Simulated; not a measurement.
# Ge2Zn2P4, a composed functional: a self-consistent calculation at fixed positions

Program: an electronic-structure code (development build), plane waves with its own PAW datasets. The cell is strained, with displaced atoms. It was generated, and needn't be a real material.

## Input

Lengths are in Å, energies in eV and positions fractional. Keys for the starting density, mixing and convergence are left out.

```yaml
crystal:
  lattice:
    - [-0.007584, 5.568225, -0.000152]
    - [5.569567, -0.007584, -0.007845]
    - [2.788721, 2.78047, -5.483538]
  atoms:
    - { symbol: Ge, position: [0.495565, 0.49117, 0.011275] }
    - { symbol: Ge, position: [0.2693, 0.772451, 0.505045] }
    - { symbol: Zn, position: [0.995609, 0.003532, 0.993888] }
    - { symbol: Zn, position: [0.752573, 0.247005, 0.499072] }
    - { symbol: P, position: [0.379202, 0.388192, 0.734512] }
    - { symbol: P, position: [0.617333, 0.143588, 0.246128] }
    - { symbol: P, position: [0.873017, 0.887893, 0.76173] }
    - { symbol: P, position: [0.127378, 0.626407, 0.248874] }
kpoints:
  mp_grid: { grid: [2, 2, 2], shift: [0, 0, 0] }
magnetization:
  spin_polarized: false
scf:
  occupations: { method: gaussian, width: 0.0581 }
hamiltonian:
  pseudopotentials: { kind: paw }
  xc:
    exchange: hjs_pbesol
    correlation: pbesol
    exx: { coeff: 0.192, omega: 0.249 }
basis:
  ecutwfc: 420
```

## Result

The hybrid ran on the mesh above. Its free energy and density were then corrected to a 4×4×4 mesh, by adding the change that a PBEsol run showed between the two meshes.

- Free energy: -18081.9097 eV per cell, -2260.2387 eV per atom (its zero depends on the PAW datasets)
- Valence electrons: 72
- k-points at the start of the run: 8
- Spin: not polarised

Electrons near each atom are the smooth valence density's integral over a sphere (radii in Å: Ge 1.40, Zn 1.40, P 1.39). The spheres may overlap, only waves up to 11 Å⁻¹ are summed, and the values aren't ionic charges.

| Atom | Electrons |
|---|---|
| Ge 1 | 13.05 |
| Ge 2 | 13.02 |
| Zn 3 | 11.45 |
| Zn 4 | 11.44 |
| P 5 | 4.53 |
| P 6 | 4.69 |
| P 7 | 4.56 |
| P 8 | 4.47 |

Long-wave Fourier components of the smooth valence density, as its integral over the cell times exp(-iG·r), in electrons:

| h k l | d, Å | Re | Im |
|---|---|---|---|
| 0 0 1 | 5.479 | 0.00 | -0.16 |
| 0 1 1 | 4.971 | -3.56 | -0.37 |
| 1 0 1 | 4.964 | 0.27 | 3.08 |
| 1 0 0 | 4.964 | -3.01 | -1.54 |
| 0 1 0 | 4.960 | 0.05 | 0.28 |
| 1 -1 0 | 3.943 | 0.00 | 0.28 |
| 1 1 1 | 3.932 | 0.49 | 3.90 |
| 1 -1 -1 | 3.204 | 37.9 | -7.42 |
| 1 1 2 | 3.198 | 36.5 | -11.0 |
| 1 -1 1 | 3.198 | 36.5 | 7.55 |
| 1 1 0 | 3.192 | 37.5 | 6.40 |
| 0 1 2 | 3.059 | 0.81 | 2.82 |
| 1 0 2 | 3.054 | -3.11 | 1.52 |
| 1 0 -1 | 3.054 | -0.08 | 0.19 |

This state isn't known to be the ground state.
